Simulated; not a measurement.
# MgLa, PBE: a self-consistent calculation at fixed positions

Program: an electronic-structure code (development build), plane waves with its own PAW datasets. The cell is a known structure type with other elements put in, then strained and with its atoms displaced. It was generated, and needn't be a real material.

## Input

Lengths are in Å, energies in eV and positions fractional. Keys for the starting density, mixing and convergence are left out.

```yaml
crystal:
  lattice:
    - [3.889345, 0.041256, 0.029298]
    - [0.041256, 3.922281, 0.032665]
    - [0.029298, 0.032665, 3.987986]
  atoms:
    - { symbol: Mg, position: [0.992916, 0.915788, 0.037141] }
    - { symbol: La, position: [0.509256, 0.458628, 0.520699] }
kpoints:
  mp_grid: { grid: [5, 5, 5], shift: [0.0, 0.5, 0.5] }
magnetization:
  spin_polarized: false
scf:
  occupations: { method: fermi_dirac }
  lower_state_search: "off"
hamiltonian:
  pseudopotentials: { kind: paw }
  xc: pbe
basis:
  ecutwfc: 420
```

## Result

- Free energy: -8174.0941 eV per cell, -4087.0471 eV per atom (its zero depends on the PAW datasets)
- Energy extrapolated to zero smearing: -8174.0600 eV per cell
- Valence electrons: 21
- k-points at the start of the run: 63
- Spin: not polarised

Electrons near each atom are the smooth valence density's integral over a sphere (radii in Å: Mg 1.40, La 1.40). The spheres may overlap, only waves up to 11 Å⁻¹ are summed, and the values aren't ionic charges.

| Atom | Electrons |
|---|---|
| Mg 1 | 8.94 |
| La 2 | 8.22 |

Long-wave Fourier components of the smooth valence density, as its integral over the cell times exp(-iG·r), in electrons:

| h k l | d, Å | Re | Im |
|---|---|---|---|
| 0 0 1 | 3.987 | 1.91 | -1.09 |
| 0 1 0 | 3.921 | 1.25 | 2.53 |
| 1 0 0 | 3.888 | 2.20 | 0.69 |
| 0 1 1 | 2.819 | 10.0 | 2.46 |
| 1 0 1 | 2.804 | 10.1 | -1.94 |
| 1 1 0 | 2.790 | 9.12 | 4.41 |
| 0 1 -1 | 2.773 | 8.05 | 6.00 |
| 1 0 -1 | 2.764 | 9.92 | 2.11 |
| 1 -1 0 | 2.733 | 9.14 | -4.19 |
| 1 1 1 | 2.310 | 3.52 | 1.90 |
| 1 1 -1 | 2.263 | 2.17 | 3.71 |
| 1 -1 -1 | 2.255 | 3.80 | -1.12 |
| 1 -1 1 | 2.253 | 2.66 | -3.08 |
| 0 0 2 | 1.994 | 6.55 | -2.96 |

This state isn't known to be the ground state.
